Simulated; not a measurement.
# DyN, PBEsol: a self-consistent calculation at fixed positions

Program: an electronic-structure code (development build), plane waves with its own PAW datasets. The cell is a known structure type with other elements put in, at an estimated volume. It was generated, and needn't be a real material.

## Input

Lengths are in Å, energies in eV and positions fractional. Keys for the starting density, mixing and convergence are left out.

```yaml
crystal:
  lattice:
    - [0.0, 2.36861672, 2.36861672]
    - [2.36861672, 0.0, 2.36861672]
    - [2.36861672, 2.36861672, 0.0]
  atoms:
    - { symbol: Dy, position: [0.0, 0.0, 0.0], spin: 5.0 }
    - { symbol: "N", position: [0.5, 0.5, 0.5] }
kpoints:
  mp_grid: { grid: [7, 7, 7], shift: [0.0, 0.0, 0.0] }
magnetization:
  spin_polarized: true
scf:
  occupations: { method: gaussian, width: 0.0873 }
hamiltonian:
  pseudopotentials: { kind: paw }
  xc: pbesol
basis:
  ecutwfc: 420
```

## Result

- Free energy: -10878.1418 eV per cell, -5439.0709 eV per atom (its zero depends on the PAW datasets)
- Energy extrapolated to zero smearing: -10878.1281 eV per cell
- Valence electrons: 25
- k-points at the start of the run: 172 (the crystal's symmetry wasn't imposed)
- Spin: collinear
- Total spin moment of the cell: about 5.0 μB

Electrons near each atom are the smooth valence density's integral over a sphere (radii in Å: Dy 1.40, N 1.02). The spheres may overlap, only waves up to 11 Å⁻¹ are summed, and the values aren't ionic charges. The spin moments are the program's own, from other spheres that don't overlap.

| Atom | Electrons | Spin moment, μB |
|---|---|---|
| Dy 1 | 18.11 | 4.91 |
| N 2 | 4.88 | 0.06 |

Long-wave Fourier components of the smooth valence density, as its integral over the cell times exp(-iG·r), in electrons:

| h k l | d, Å | Re | Im |
|---|---|---|---|
| 0 0 1 | 2.735 | 8.49 | 0.00 |
| 0 1 0 | 2.735 | 8.49 | 0.00 |
| 1 0 0 | 2.735 | 8.49 | 0.00 |
| 1 1 1 | 2.735 | 8.49 | 0.00 |
| 0 1 1 | 2.369 | 13.0 | 0.00 |
| 1 0 1 | 2.369 | 13.0 | 0.00 |
| 1 1 0 | 2.369 | 13.0 | 0.00 |
| 1 2 1 | 1.675 | 7.92 | 0.00 |
| 2 1 1 | 1.675 | 7.92 | 0.00 |
| 0 1 -1 | 1.675 | 7.92 | 0.00 |
| 1 0 -1 | 1.675 | 7.92 | 0.00 |
| 1 1 2 | 1.675 | 7.92 | 0.00 |
| 1 -1 0 | 1.675 | 7.92 | 0.00 |
| 0 1 2 | 1.428 | 4.03 | 0.00 |

This state isn't known to be the ground state. An open f shell has many self-consistent states, and a run often ends in a higher one.
